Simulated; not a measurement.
# B2Os3Lu, r2SCAN: a self-consistent calculation at fixed positions

Program: an electronic-structure code (development build), plane waves with its own PAW datasets. The cell matches entry 1510750 of the Crystallography Open Database, at 0.991 times its volume per atom.

## Input

Lengths are in Å, energies in eV and positions fractional. Keys for the starting density, mixing and convergence are left out.

```yaml
crystal:
  lattice:
    - [5.438942, 0.0, 0.0]
    - [-2.719471, 4.710264, 0.0]
    - [0.0, 0.0, 3.054981]
  atoms:
    - { symbol: B, position: [0.3333, 0.6667, 0.0] }
    - { symbol: B, position: [0.6666, 0.3333, 0.0] }
    - { symbol: Os, position: [0.5, 0.0, 0.5] }
    - { symbol: Os, position: [0.5, 0.5, 0.5] }
    - { symbol: Os, position: [0.0, 0.5, 0.5] }
    - { symbol: Lu, position: [0.0, 0.0, 0.0] }
kpoints:
  mp_grid: { grid: [4, 4, 6], shift: [0.0, 0.0, 0.5] }
magnetization:
  spin_polarized: false
scf:
  occupations: { method: fermi_dirac }
  lower_state_search: "off"
hamiltonian:
  pseudopotentials: { kind: paw }
  xc: r2scan
basis:
  ecutwfc: 500
```

## Result

- Free energy: -49251.9124 eV per cell, -8208.6521 eV per atom (its zero depends on the PAW datasets)
- Energy extrapolated to zero smearing: -49251.8532 eV per cell
- Valence electrons: 79
- k-points at the start of the run: 21
- Spin: not polarised

Electrons near each atom are the smooth valence density's integral over a sphere (radii in Å: B 1.15, Os 1.40, Lu 1.40). The spheres may overlap, only waves up to 11 Å⁻¹ are summed, and the values aren't ionic charges.

| Atom | Electrons |
|---|---|
| B 1 | 3.36 |
| B 2 | 3.36 |
| Os 3 | 15.29 |
| Os 4 | 15.29 |
| Os 5 | 15.29 |
| Lu 6 | 22.95 |

Long-wave Fourier components of the smooth valence density, as its integral over the cell times exp(-iG·r), in electrons:

| h k l | d, Å | Re | Im |
|---|---|---|---|
| 0 1 0 | 4.710 | 6.25 | 0.00 |
| 1 0 0 | 4.710 | 6.25 | 0.00 |
| 1 -1 0 | 4.710 | 6.25 | 0.00 |
| 0 0 1 | 3.055 | -7.56 | 0.00 |
| 1 1 0 | 2.720 | 10.1 | 0.00 |
| 1 -2 0 | 2.720 | 10.1 | 0.00 |
| 2 -1 0 | 2.720 | 10.1 | 0.00 |
| 0 1 1 | 2.563 | 22.0 | 0.00 |
| 0 1 -1 | 2.563 | 22.0 | 0.00 |
| 1 0 1 | 2.563 | 22.0 | 0.00 |
| 1 0 -1 | 2.563 | 22.0 | 0.00 |
| 1 -1 1 | 2.563 | 22.0 | 0.00 |
| 1 -1 -1 | 2.563 | 22.0 | 0.00 |
| 0 2 0 | 2.355 | 33.7 | 0.00 |

This state isn't known to be the ground state.
